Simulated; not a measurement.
# Ba2WNiO6, a composed functional: a self-consistent calculation at fixed positions

Program: an electronic-structure code (development build), plane waves with its own PAW datasets. The cell matches entry 1541639 of the Crystallography Open Database, at 0.965 times its volume per atom.

## Input

Lengths are in Å, energies in eV and positions fractional. Keys for the starting density, mixing and convergence are left out.

```yaml
crystal:
  lattice:
    - [0.0, 3.98428092, 3.98428092]
    - [3.98428092, 0.0, 3.98428092]
    - [3.98428092, 3.98428092, 0.0]
  atoms:
    - { symbol: Ba, position: [0.25, 0.25, 0.25] }
    - { symbol: Ba, position: [0.75, 0.75, 0.75] }
    - { symbol: W, position: [0.0, 0.0, 0.0] }
    - { symbol: Ni, position: [0.5, 0.5, 0.5] }
    - { symbol: O, position: [0.753, 0.247, 0.247] }
    - { symbol: O, position: [0.247, 0.753, 0.247] }
    - { symbol: O, position: [0.247, 0.753, 0.753] }
    - { symbol: O, position: [0.753, 0.247, 0.753] }
    - { symbol: O, position: [0.247, 0.247, 0.753] }
    - { symbol: O, position: [0.753, 0.753, 0.247] }
kpoints:
  mp_grid: { grid: [4, 4, 4], shift: [0.0, 0.0, 0.0] }
magnetization:
  spin_polarized: false
scf:
  occupations: { method: gaussian, width: 0.0397 }
  lower_state_search: "off"
hamiltonian:
  pseudopotentials: { kind: paw }
  xc: { exchange: { pbe: 0.12, b88: 0.88 }, correlation: lda }
basis:
  ecutwfc: 420
```

## Result

- Free energy: -31914.9551 eV per cell, -3191.4955 eV per atom (its zero depends on the PAW datasets)
- Energy extrapolated to zero smearing: -31914.9500 eV per cell
- Valence electrons: 88
- k-points at the start of the run: 8
- Spin: not polarised

Electrons near each atom are the smooth valence density's integral over a sphere (radii in Å: Ba 1.40, W 1.40, Ni 1.38, O 0.95). The spheres may overlap, only waves up to 11 Å⁻¹ are summed, and the values aren't ionic charges.

| Atom | Electrons |
|---|---|
| Ba 1 | 7.46 |
| Ba 2 | 7.46 |
| W 3 | 13.14 |
| Ni 4 | 17.91 |
| O 5 | 5.77 |
| O 6 | 5.77 |
| O 7 | 5.77 |
| O 8 | 5.77 |
| O 9 | 5.77 |
| O 10 | 5.77 |

Long-wave Fourier components of the smooth valence density, as its integral over the cell times exp(-iG·r), in electrons:

| h k l | d, Å | Re | Im |
|---|---|---|---|
| 0 0 1 | 4.601 | -4.95 | 0.00 |
| 0 1 0 | 4.601 | -4.95 | 0.00 |
| 1 0 0 | 4.601 | -4.95 | 0.00 |
| 1 1 1 | 4.601 | -4.95 | 0.00 |
| 0 1 1 | 3.984 | 24.1 | 0.00 |
| 1 0 1 | 3.984 | 24.1 | 0.00 |
| 1 1 0 | 3.984 | 24.1 | 0.00 |
| 0 1 -1 | 2.817 | 17.2 | 0.00 |
| 1 0 -1 | 2.817 | 17.2 | 0.00 |
| 1 1 2 | 2.817 | 17.2 | 0.00 |
| 1 2 1 | 2.817 | 17.2 | 0.00 |
| 1 -1 0 | 2.817 | 17.2 | 0.00 |
| 2 1 1 | 2.817 | 17.2 | 0.00 |
| 0 1 2 | 2.403 | -6.78 | 0.00 |

This state isn't known to be the ground state.
